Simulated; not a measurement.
# MnO, r2SCAN0: a self-consistent calculation at fixed positions

Program: an electronic-structure code (development build), plane waves with its own PAW datasets. The cell is a known structure type with other elements put in, then strained and with its atoms displaced. It was generated, and needn't be a real material.

## Input

Lengths are in Å, energies in eV and positions fractional. Keys for the starting density, mixing and convergence are left out.

```yaml
crystal:
  lattice:
    - [0.001122, 2.035846, 2.044553]
    - [2.042325, -0.003731, 2.049406]
    - [2.04404, 2.042415, -0.005447]
  atoms:
    - { symbol: Mn, position: [0.02289, 0.902922, 0.036334] }
    - { symbol: O, position: [0.482363, 0.515751, 0.583831] }
kpoints:
  mp_grid: { grid: [5, 5, 5], shift: [0, 0, 0] }
magnetization:
  spin_polarized: false
scf:
  occupations: { method: fermi_dirac }
hamiltonian:
  pseudopotentials: { kind: paw }
  xc: r2scan0
basis:
  ecutwfc: 500
```

## Result

The hybrid ran on the mesh above. Its free energy and density were then corrected to a 8×7×7 mesh, by adding the change that an r2SCAN run showed between the two meshes.

- Free energy: -4467.6170 eV per cell, -2233.8085 eV per atom (its zero depends on the PAW datasets)
- Valence electrons: 21
- k-points at the start of the run: 63
- Spin: not polarised

Electrons near each atom are the smooth valence density's integral over a sphere (radii in Å: Mn 1.40, O 0.95). The spheres may overlap, only waves up to 11 Å⁻¹ are summed, and the values aren't ionic charges.

| Atom | Electrons |
|---|---|
| Mn 1 | 15.60 |
| O 2 | 5.94 |

Long-wave Fourier components of the smooth valence density, as its integral over the cell times exp(-iG·r), in electrons:

| h k l | d, Å | Re | Im |
|---|---|---|---|
| 0 0 1 | 2.366 | 5.44 | -0.12 |
| 0 1 0 | 2.363 | 3.51 | 5.47 |
| 1 1 1 | 2.358 | 5.34 | 3.96 |
| 1 0 0 | 2.356 | 5.08 | -1.68 |
| 1 1 0 | 2.050 | 9.94 | 3.46 |
| 0 1 1 | 2.043 | 9.76 | 1.05 |
| 1 0 1 | 2.041 | 10.1 | -4.09 |
| 0 1 -1 | 1.450 | 4.85 | 4.38 |
| 1 0 -1 | 1.447 | 6.24 | 1.43 |
| 1 2 1 | 1.447 | 4.65 | 2.76 |
| 1 1 2 | 1.445 | 5.83 | -1.42 |
| 1 -1 0 | 1.443 | 5.25 | -3.02 |
| 2 1 1 | 1.443 | 6.49 | -0.20 |
| 1 1 -1 | 1.237 | 1.80 | 1.62 |

A later search on this cell and these settings reached a state 12 meV per atom lower, so the state above isn't the ground state.
